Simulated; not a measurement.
# Ti3HgYb2In2, r2SCAN: a self-consistent calculation at fixed positions

Program: an electronic-structure code (development build), plane waves with its own PAW datasets. The cell is a stack of two films. It was generated, and needn't be a real material.

## Input

Lengths are in Å, energies in eV and positions fractional. Keys for the starting density, mixing and convergence are left out.

```yaml
crystal:
  lattice:
    - [3.97022, -0.118888, -0.043653]
    - [-0.118888, 3.934147, 0.076365]
    - [-0.130128, 0.227642, 11.825203]
  atoms:
    - { symbol: Ti, position: [0.776474, 0.936407, 0.095745], spin: 1.0 }
    - { symbol: Ti, position: [0.314068, 0.942926, 0.288963], spin: 1.0 }
    - { symbol: Ti, position: [0.822611, 0.450535, 0.292379], spin: 1.0 }
    - { symbol: Hg, position: [0.306113, 0.453642, 0.076022], spin: 0.0 }
    - { symbol: Yb, position: [0.439848, 0.351476, 0.610584], spin: 1.0 }
    - { symbol: Yb, position: [0.457129, 0.346004, 0.884206], spin: 1.0 }
    - { symbol: In, position: [0.944049, 0.860724, 0.468648], spin: 0.0 }
    - { symbol: In, position: [0.905535, 0.863019, 0.752126], spin: 0.0 }
kpoints:
  mp_grid: { grid: [5, 5, 2], shift: [0.5, 0.5, 0.0] }
magnetization:
  spin_polarized: true
scf:
  occupations: { method: fermi_dirac }
hamiltonian:
  pseudopotentials: { kind: paw }
  xc: r2scan
basis:
  ecutwfc: 500
```

## Result

- Free energy: -60175.8057 eV per cell, -7521.9757 eV per atom (its zero depends on the PAW datasets)
- Energy extrapolated to zero smearing: -60175.6377 eV per cell
- Valence electrons: 130
- k-points at the start of the run: 26
- Spin: collinear
- Total spin moment of the cell: about 3.8 μB

Electrons near each atom are the smooth valence density's integral over a sphere (radii in Å: Ti 1.40, Hg 1.40, Yb 1.40, In 1.40). The spheres may overlap, only waves up to 11 Å⁻¹ are summed, and the values aren't ionic charges. The spin moments are the program's own, from other spheres that don't overlap.

| Atom | Electrons | Spin moment, μB |
|---|---|---|
| Ti 1 | 10.74 | 0.73 |
| Ti 2 | 10.85 | 0.94 |
| Ti 3 | 10.82 | 0.97 |
| Hg 4 | 18.98 | 0.03 |
| Yb 5 | 22.02 | 0.02 |
| Yb 6 | 22.24 | 0.01 |
| In 7 | 11.66 | 0.01 |
| In 8 | 11.57 | 0.00 |

Long-wave Fourier components of the smooth valence density, as its integral over the cell times exp(-iG·r), in electrons:

| h k l | d, Å | Re | Im |
|---|---|---|---|
| 0 0 1 | 11.817 | 8.30 | 2.61 |
| 0 0 2 | 5.908 | 1.25 | -9.07 |
| 1 0 0 | 3.964 | -22.5 | -9.27 |
| 0 0 3 | 3.939 | 2.51 | 6.47 |
| 0 1 0 | 3.927 | -16.3 | -16.9 |
| 1 0 -1 | 3.781 | -13.3 | 8.98 |
| 0 1 1 | 3.769 | 3.61 | -14.9 |
| 1 0 1 | 3.736 | -10.4 | -22.7 |
| 0 1 -1 | 3.685 | -25.1 | -0.51 |
| 0 1 2 | 3.329 | -11.1 | -0.13 |
| 1 0 -2 | 3.323 | -0.90 | -13.5 |
| 1 0 2 | 3.261 | -13.1 | -2.71 |
| 0 1 -2 | 3.215 | -5.92 | -11.9 |
| 0 0 4 | 2.954 | -20.1 | -25.7 |

This state isn't known to be the ground state.
